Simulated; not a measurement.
# Bi2Na2Co2O, PBEsol +U: a self-consistent calculation at fixed positions

Program: an electronic-structure code (development build), plane waves with its own PAW datasets. The cell is a known structure type with other elements put in, at an estimated volume. It was generated, and needn't be a real material.

## Input

Lengths are in Å, energies in eV and positions fractional. Keys for the starting density, mixing and convergence are left out.

```yaml
crystal:
  lattice:
    - [0.0, 4.16232266, 0.0]
    - [4.16232266, 0.0, 0.0]
    - [2.08116133, 2.08116133, -8.29834729]
  atoms:
    - { symbol: Bi, position: [0.12149, 0.12149, 0.75702] }
    - { symbol: Bi, position: [0.87851, 0.87851, 0.24298] }
    - { symbol: Na, position: [0.3188, 0.3188, 0.3624] }
    - { symbol: Na, position: [0.6812, 0.6812, 0.6376] }
    - { symbol: Co, position: [0.5, 0.0, 0.0], spin: 3.0 }
    - { symbol: Co, position: [0.0, 0.5, 0.0], spin: 3.0 }
    - { symbol: O, position: [0.5, 0.5, 0.0] }
kpoints:
  mp_grid: { grid: [5, 5, 2], shift: [0.0, 0.0, 0.0] }
magnetization:
  spin_polarized: true
scf:
  occupations: { method: methfessel_paxton, width: 0.2053 }
hamiltonian:
  pseudopotentials: { kind: paw }
  xc: pbesol
  hubbard:
    projectors: all-electron-ortho-atomic
    sites:
      - { species: Co, l: d, u_eff: 2.65 }
      - { species: O, l: p, u_eff: 1.29 }
    v: [{ species: [Co, O], l: [d, p], v: 0.54, r_cut: 2.497 }]
basis:
  ecutwfc: 420
```

## Result

- Free energy: -38177.7011 eV per cell, -5453.9573 eV per atom (its zero depends on the PAW datasets)
- Energy extrapolated to zero smearing: -38177.7032 eV per cell
- Valence electrons: 88
- k-points at the start of the run: 18
- Spin: collinear
- Total spin moment of the cell: about 4.8 μB

Electrons near each atom are the smooth valence density's integral over a sphere (radii in Å: Bi 1.40, Na 1.40, Co 1.39, O 0.95). The spheres may overlap, only waves up to 11 Å⁻¹ are summed, and the values aren't ionic charges. The spin moments are the program's own, from other spheres that don't overlap.

| Atom | Electrons | Spin moment, μB |
|---|---|---|
| Bi 1 | 12.93 | -0.03 |
| Bi 2 | 12.93 | -0.03 |
| Na 3 | 8.30 | 0.02 |
| Na 4 | 8.30 | 0.02 |
| Co 5 | 16.33 | 2.15 |
| Co 6 | 16.33 | 2.15 |
| O 7 | 5.61 | 0.18 |

Long-wave Fourier components of the smooth valence density, as its integral over the cell times exp(-iG·r), in electrons:

| h k l | d, Å | Re | Im |
|---|---|---|---|
| 0 0 1 | 8.298 | 28.4 | 0.00 |
| 0 0 2 | 4.149 | 10.4 | 0.00 |
| 0 1 0 | 4.037 | 3.56 | 0.00 |
| 0 1 1 | 4.037 | 3.56 | 0.00 |
| 1 0 0 | 4.037 | 3.56 | 0.00 |
| 1 0 1 | 4.037 | 3.56 | 0.00 |
| 0 1 2 | 3.326 | -2.95 | 0.00 |
| 0 1 -1 | 3.326 | -2.95 | 0.00 |
| 1 0 2 | 3.326 | -2.95 | 0.00 |
| 1 0 -1 | 3.326 | -2.95 | 0.00 |
| 1 1 1 | 2.943 | 8.25 | 0.00 |
| 1 -1 0 | 2.943 | 8.25 | 0.00 |
| 1 1 0 | 2.774 | -27.4 | 0.00 |
| 1 1 2 | 2.774 | -27.4 | 0.00 |

This state isn't known to be the ground state.
